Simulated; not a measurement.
# In4Ag8Tm4, a composed functional: a self-consistent calculation at fixed positions

Program: an electronic-structure code (development build), plane waves with its own PAW datasets. The cell is a slab in vacuum. It was generated, and needn't be a real material.

## Input

Lengths are in Å, energies in eV and positions fractional. Keys for the starting density, mixing and convergence are left out.

```yaml
crystal:
  lattice:
    - [4.865795, 0.0, 0.0]
    - [2.35831, -4.306686, 0.0]
    - [0.0, 0.0, 23.793978]
  atoms:
    - { symbol: In, position: [0.102328, 0.969875, 0.022758] }
    - { symbol: In, position: [0.32708, 0.433891, 0.197788] }
    - { symbol: In, position: [0.710296, 0.733291, 0.357634] }
    - { symbol: In, position: [0.116305, 0.018796, 0.526339] }
    - { symbol: Ag, position: [0.408677, 0.359397, 0.053533] }
    - { symbol: Ag, position: [0.757938, 0.702576, 0.224274] }
    - { symbol: Ag, position: [0.036867, 0.081282, 0.403227] }
    - { symbol: Ag, position: [0.43853, 0.385154, 0.570988] }
    - { symbol: Ag, position: [0.080858, 0.994642, 0.14011] }
    - { symbol: Ag, position: [0.412155, 0.414936, 0.312515] }
    - { symbol: Ag, position: [0.717775, 0.6667, 0.474906] }
    - { symbol: Ag, position: [0.060154, 0.083542, 0.653839] }
    - { symbol: Tm, position: [0.703019, 0.708328, 0.097204] }
    - { symbol: Tm, position: [0.948587, 0.110605, 0.269796] }
    - { symbol: Tm, position: [0.368325, 0.434795, 0.440421] }
    - { symbol: Tm, position: [0.746958, 0.748965, 0.602444] }
kpoints:
  mp_grid: { grid: [4, 4, 1], shift: [0.5, 0.5, 0.0] }
magnetization:
  spin_polarized: false
scf:
  occupations: { method: fermi_dirac, width: 0.0128 }
hamiltonian:
  pseudopotentials: { kind: paw }
  xc: { exchange: { rpw86: 0.29, b88: 0.71 }, correlation: pbe }
basis:
  ecutwfc: 420
```

## Result

- Free energy: -135255.7896 eV per cell, -8453.4868 eV per atom (its zero depends on the PAW datasets)
- Energy extrapolated to zero smearing: -135255.7650 eV per cell
- Valence electrons: 296
- k-points at the start of the run: 8
- Spin: not polarised

Electrons near each atom are the smooth valence density's integral over a sphere (radii in Å: In 1.40, Ag 1.40, Tm 1.40). The spheres may overlap, only waves up to 11 Å⁻¹ are summed, and the values aren't ionic charges.

| Atom | Electrons |
|---|---|
| In 1 | 11.45 |
| In 2 | 11.59 |
| In 3 | 11.50 |
| In 4 | 11.51 |
| Ag 5 | 18.08 |
| Ag 6 | 18.22 |
| Ag 7 | 18.13 |
| Ag 8 | 18.11 |
| Ag 9 | 18.15 |
| Ag 10 | 18.22 |
| Ag 11 | 18.23 |
| Ag 12 | 17.98 |
| Tm 13 | 20.93 |
| Tm 14 | 21.04 |
| Tm 15 | 21.01 |
| Tm 16 | 20.91 |

Long-wave Fourier components of the smooth valence density, as the integral over the cell of the density times exp(-iG·r), in electrons:

| h k l | d, Å | Re | Im |
|---|---|---|---|
| 0 0 1 | 23.794 | -63.7 | -99.2 |
| 0 0 2 | 11.897 | 29.2 | -55.6 |
| 0 0 3 | 7.931 | 5.40 | -2.75 |
| 0 0 4 | 5.949 | -16.5 | -21.5 |
| 0 0 5 | 4.759 | 10.6 | -47.4 |
| 0 1 0 | 4.307 | -3.18 | 6.96 |
| 1 0 0 | 4.268 | 7.30 | 8.61 |
| 0 1 1 | 4.238 | 13.4 | 16.5 |
| 0 1 -1 | 4.238 | 11.0 | -6.77 |
| 1 1 0 | 4.205 | 19.6 | -5.35 |
| 1 0 1 | 4.201 | 8.99 | -7.84 |
| 1 0 -1 | 4.201 | -3.23 | -5.78 |
| 1 1 1 | 4.141 | 4.15 | -9.85 |
| 1 1 -1 | 4.141 | -8.38 | 14.1 |

This state isn't known to be the ground state. Spin polarisation was switched off, and a magnetic state may lie much lower.
